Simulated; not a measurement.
# K3Au3Sb2, r2SCAN: a self-consistent calculation at fixed positions

Program: an electronic-structure code (development build), plane waves with its own PAW datasets. The cell is strained, with displaced atoms. It was generated, and needn't be a real material.

## Input

Lengths are in Å, energies in eV and positions fractional. Keys for the starting density, mixing and convergence are left out.

```yaml
crystal:
  lattice:
    - [6.108318, -0.045896, -0.008336]
    - [-3.093906, 5.463676, -0.057766]
    - [-3.077056, 1.753755, 7.322914]
  atoms:
    - { symbol: K, position: [0.523536, 0.5105, 0.508083] }
    - { symbol: Au, position: [0.489559, 0.982287, 0.007293] }
    - { symbol: Au, position: [0.015599, 0.512879, 0.997088] }
    - { symbol: Au, position: [0.491502, 0.508029, 0.994907] }
    - { symbol: Sb, position: [0.222311, 0.753141, 0.723738] }
    - { symbol: Sb, position: [0.756839, 0.245464, 0.283506] }
    - { symbol: K, position: [0.078995, 0.9026, 0.236958] }
    - { symbol: K, position: [0.91678, 0.084781, 0.75752] }
kpoints:
  mp_grid: { grid: [4, 4, 3], shift: [0.0, 0.0, 0.0] }
magnetization:
  spin_polarized: false
scf:
  occupations: { method: tetrahedron }
  lower_state_search: "off"
hamiltonian:
  pseudopotentials: { kind: paw }
  xc: r2scan
basis:
  ecutwfc: 500
```

## Result

- Free energy: -57120.3359 eV per cell, -7140.0420 eV per atom (its zero depends on the PAW datasets)
- Valence electrons: 114
- k-points at the start of the run: 26
- Spin: not polarised

Electrons near each atom are the smooth valence density's integral over a sphere (radii in Å: K 1.40, Au 1.40, Sb 1.40). The spheres may overlap, only waves up to 11 Å⁻¹ are summed, and the values aren't ionic charges.

| Atom | Electrons |
|---|---|
| K 1 | 7.80 |
| Au 2 | 17.84 |
| Au 3 | 17.88 |
| Au 4 | 17.84 |
| Sb 5 | 13.26 |
| Sb 6 | 13.14 |
| K 7 | 7.84 |
| K 8 | 7.85 |

Long-wave Fourier components of the smooth valence density, as its integral over the cell times exp(-iG·r), in electrons:

| h k l | d, Å | Re | Im |
|---|---|---|---|
| 0 0 1 | 7.338 | 40.4 | 0.59 |
| 0 1 0 | 5.309 | -10.7 | 4.84 |
| 1 -1 -1 | 5.197 | -8.90 | 1.46 |
| 1 0 0 | 5.130 | -8.02 | -2.08 |
| 1 -1 0 | 4.835 | -26.3 | 0.41 |
| 0 1 1 | 4.833 | -24.4 | 2.39 |
| 1 0 -1 | 4.795 | -25.2 | -6.66 |
| 0 1 -1 | 3.913 | 6.93 | 5.16 |
| 1 -1 -2 | 3.823 | 8.24 | 3.22 |
| 1 0 1 | 3.789 | 6.89 | -3.04 |
| 0 0 2 | 3.669 | 15.7 | 0.02 |
| 1 -1 1 | 3.417 | -21.8 | 3.98 |
| 1 0 -2 | 3.408 | -22.1 | -2.60 |
| 0 1 2 | 3.385 | -19.9 | 0.65 |

This state isn't known to be the ground state.
